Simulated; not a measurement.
# Se, a composed functional: a self-consistent calculation at fixed positions

Program: an electronic-structure code (development build), plane waves with its own PAW datasets. The system is an isolated atom, molecule or cluster in a periodic box.

## Input

Lengths are in Å, energies in eV and positions fractional. Keys for the starting density, mixing and convergence are left out.

```yaml
crystal:
  lattice:
    - [7.82639, 0.0, 0.0]
    - [0.0, 8.30119, 0.0]
    - [0.0, 0.0, 7.99166]
  atoms:
    - { symbol: Se, position: [0.5, 0.5, 0.5], spin: 2.0 }
kpoints:
  mp_grid: { grid: [1, 1, 1], shift: [0, 0, 0] }
magnetization:
  spin_polarized: true
scf:
  occupations: { method: fermi_dirac }
hamiltonian:
  pseudopotentials: { kind: paw }
  xc: { preset: r2scan0, exx: 0.184 }
basis:
  ecutwfc: 500
```

## Result

- Free energy: -5475.1854 eV per cell, -5475.1854 eV per atom (its zero depends on the PAW datasets)
- Energy extrapolated to zero smearing: -5475.1854 eV per cell
- Valence electrons: 16
- k-points at the start of the run: 1
- Spin: collinear
- Total spin moment of the cell: about 2.0 μB

Electrons near each atom are the smooth valence density's integral over a sphere (radii in Å: Se 1.40). The spheres may overlap, only waves up to 11 Å⁻¹ are summed, and the values aren't ionic charges. The spin moments are the program's own, from other spheres that don't overlap.

| Atom | Electrons | Spin moment, μB |
|---|---|---|
| Se 1 | 14.48 | 2.00 |

Long-wave Fourier components of the smooth valence density, as its integral over the cell times exp(-iG·r), in electrons:

| h k l | d, Å | Re | Im |
|---|---|---|---|
| 0 1 0 | 8.301 | -14.9 | 0.00 |
| 0 0 1 | 7.992 | -15.0 | 0.00 |
| 1 0 0 | 7.826 | -15.0 | 0.00 |
| 0 1 1 | 5.757 | 14.1 | 0.00 |
| 0 1 -1 | 5.757 | 14.1 | 0.00 |
| 1 1 0 | 5.695 | 14.0 | 0.00 |
| 1 -1 0 | 5.695 | 14.0 | 0.00 |
| 1 0 1 | 5.592 | 14.1 | 0.00 |
| 1 0 -1 | 5.592 | 14.1 | 0.00 |
| 1 1 1 | 4.638 | -13.3 | 0.00 |
| 1 1 -1 | 4.638 | -13.3 | 0.00 |
| 1 -1 1 | 4.638 | -13.3 | 0.00 |
| 1 -1 -1 | 4.638 | -13.3 | 0.00 |
| 0 2 0 | 4.151 | 12.4 | 0.00 |

This state isn't known to be the ground state.
